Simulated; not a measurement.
# Cu3RuSb4S8, r2SCAN: a self-consistent calculation at fixed positions

Program: an electronic-structure code (development build), plane waves with its own PAW datasets. The cell is a crystal's, with a point defect. It was generated, and needn't be a real material.

## Input

Lengths are in Å, energies in eV and positions fractional. Keys for the starting density, mixing and convergence are left out.

```yaml
crystal:
  lattice:
    - [6.349152, 0.034422, 0.064146]
    - [0.02168, 3.731784, 0.042239]
    - [0.154343, 0.161364, 14.690585]
  atoms:
    - { symbol: Cu, position: [0.759314, 0.756456, 0.176474] }
    - { symbol: Ru, position: [0.742469, 0.253193, 0.67597] }
    - { symbol: Cu, position: [0.246972, 0.741929, 0.325036] }
    - { symbol: Cu, position: [0.255586, 0.255015, 0.823445] }
    - { symbol: Sb, position: [0.220917, 0.240717, 0.063162] }
    - { symbol: Sb, position: [0.264995, 0.746073, 0.565456] }
    - { symbol: Sb, position: [0.742884, 0.24891, 0.438516] }
    - { symbol: Sb, position: [0.76289, 0.739356, 0.94156] }
    - { symbol: S, position: [0.608641, 0.244368, 0.09456] }
    - { symbol: S, position: [0.883316, 0.73795, 0.59999] }
    - { symbol: S, position: [0.124723, 0.254236, 0.399661] }
    - { symbol: S, position: [0.382874, 0.750002, 0.903881] }
    - { symbol: S, position: [0.128907, 0.733641, 0.175138] }
    - { symbol: S, position: [0.367111, 0.243046, 0.673189] }
    - { symbol: S, position: [0.627029, 0.74361, 0.329237] }
    - { symbol: S, position: [0.865301, 0.238503, 0.822704] }
kpoints:
  mp_grid: { grid: [3, 5, 2], shift: [0.0, 0.5, 0.5] }
magnetization:
  spin_polarized: false
scf:
  occupations: { method: fermi_dirac }
  lower_state_search: "off"
hamiltonian:
  pseudopotentials: { kind: paw }
  xc: r2scan
basis:
  ecutwfc: 500
```

## Result

- Free energy: -59030.2594 eV per cell, -3689.3912 eV per atom (its zero depends on the PAW datasets)
- Energy extrapolated to zero smearing: -59030.1867 eV per cell
- Valence electrons: 181
- k-points at the start of the run: 15
- Spin: not polarised

Electrons near each atom are the smooth valence density's integral over a sphere (radii in Å: Cu 1.40, Ru 1.40, Sb 1.40, S 1.32). The spheres may overlap, only waves up to 11 Å⁻¹ are summed, and the values aren't ionic charges.

| Atom | Electrons |
|---|---|
| Cu 1 | 18.50 |
| Ru 2 | 15.21 |
| Cu 3 | 18.65 |
| Cu 4 | 18.54 |
| Sb 5 | 12.95 |
| Sb 6 | 13.02 |
| Sb 7 | 12.96 |
| Sb 8 | 12.93 |
| S 9 | 5.34 |
| S 10 | 5.50 |
| S 11 | 5.40 |
| S 12 | 5.37 |
| S 13 | 5.41 |
| S 14 | 5.47 |
| S 15 | 5.36 |
| S 16 | 5.40 |

Long-wave Fourier components of the smooth valence density, as its integral over the cell times exp(-iG·r), in electrons:

| h k l | d, Å | Re | Im |
|---|---|---|---|
| 0 0 1 | 14.685 | 1.31 | -2.69 |
| 0 0 2 | 7.343 | -8.16 | 1.97 |
| 1 0 0 | 6.348 | 1.22 | -3.82 |
| 1 0 1 | 5.871 | 2.60 | -1.01 |
| 1 0 -1 | 5.784 | -4.10 | 4.94 |
| 0 0 3 | 4.895 | -1.86 | -0.15 |
| 1 0 2 | 4.851 | 19.3 | 1.96 |
| 1 0 -2 | 4.754 | -18.8 | 4.43 |
| 1 0 3 | 3.915 | -6.28 | -5.11 |
| 1 0 -3 | 3.839 | -5.11 | -3.45 |
| 0 1 0 | 3.731 | -1.49 | 4.43 |
| 0 0 4 | 3.671 | -31.3 | -4.31 |
| 0 1 1 | 3.635 | 41.9 | -2.38 |
| 0 1 -1 | 3.597 | -39.9 | -1.44 |

This state isn't known to be the ground state.
